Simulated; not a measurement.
# Ta6P5, a composed functional: a self-consistent calculation at fixed positions

Program: an electronic-structure code (development build), plane waves with its own PAW datasets. The cell is a known structure type with other elements put in, at an estimated volume, with no exact symmetry. It was generated, and needn't be a real material.

## Input

Lengths are in Å, energies in eV and positions fractional. Keys for the starting density, mixing and convergence are left out.

```yaml
crystal:
  lattice:
    - [6.30711553, -0.01529521, 0.05920249]
    - [3.16680486, -5.46617394, 0.01251923]
    - [2.04643193, -0.02369292, -5.73172534]
  atoms:
    - { symbol: Ta, position: [0.930822, 0.672276, 0.19765] }
    - { symbol: Ta, position: [0.416561, 0.667042, 0.755712] }
    - { symbol: Ta, position: [0.112623, 0.322047, 0.760127] }
    - { symbol: Ta, position: [0.596624, 0.304835, 0.251945] }
    - { symbol: P, position: [0.180124, 0.671578, 0.492844] }
    - { symbol: P, position: [0.787818, 0.334705, 0.525683] }
    - { symbol: P, position: [0.353888, 0.325877, 0.995711] }
    - { symbol: P, position: [0.608584, 0.699173, 0.028512] }
    - { symbol: Ta, position: [0.25292, 0.977599, 0.307499] }
    - { symbol: Ta, position: [0.756572, 0.025144, 0.781838] }
    - { symbol: P, position: [0.472041, 0.01853, 0.529864] }
kpoints:
  mp_grid: { grid: [4, 4, 3], shift: [0.5, 0.5, 0.5] }
magnetization:
  spin_polarized: false
scf:
  occupations: { method: cold, width: 0.0157 }
  lower_state_search: "off"
hamiltonian:
  pseudopotentials: { kind: paw }
  xc: { exchange: { pbe: 0.23, slater: 0.77 }, correlation: lyp }
basis:
  ecutwfc: 420
```

## Result

- Free energy: -61584.6649 eV per cell, -5598.6059 eV per atom (its zero depends on the PAW datasets)
- Energy extrapolated to zero smearing: -61584.6647 eV per cell
- Valence electrons: 103
- k-points at the start of the run: 24
- Spin: not polarised

Electrons near each atom are the smooth valence density's integral over a sphere (radii in Å: Ta 1.40, P 1.39). The spheres may overlap, only waves up to 11 Å⁻¹ are summed, and the values aren't ionic charges.

| Atom | Electrons |
|---|---|
| Ta 1 | 11.03 |
| Ta 2 | 11.37 |
| Ta 3 | 11.23 |
| Ta 4 | 11.25 |
| P 5 | 5.09 |
| P 6 | 5.10 |
| P 7 | 5.24 |
| P 8 | 5.05 |
| Ta 9 | 11.50 |
| Ta 10 | 11.29 |
| P 11 | 5.24 |

Long-wave Fourier components of the smooth valence density, as its integral over the cell times exp(-iG·r), in electrons:

| h k l | d, Å | Re | Im |
|---|---|---|---|
| 0 0 1 | 5.751 | -0.98 | 1.60 |
| 0 1 0 | 5.458 | -0.27 | -1.24 |
| 1 1 0 | 5.236 | 1.35 | 2.81 |
| 1 0 0 | 5.226 | -6.13 | -2.64 |
| 1 1 1 | 4.593 | -4.99 | 5.92 |
| 1 0 1 | 4.566 | 1.63 | 4.78 |
| 0 1 1 | 3.972 | -2.15 | 1.50 |
| 0 1 -1 | 3.946 | -8.00 | 2.57 |
| 1 0 -1 | 3.415 | -1.23 | 5.41 |
| 1 1 -1 | 3.410 | -5.85 | 5.53 |
| 1 2 0 | 3.109 | 3.63 | -0.09 |
| 1 -1 0 | 3.102 | -4.43 | -0.26 |
| 2 1 1 | 3.091 | -6.55 | 0.54 |
| 2 1 0 | 2.980 | -30.0 | 5.78 |

This state isn't known to be the ground state.
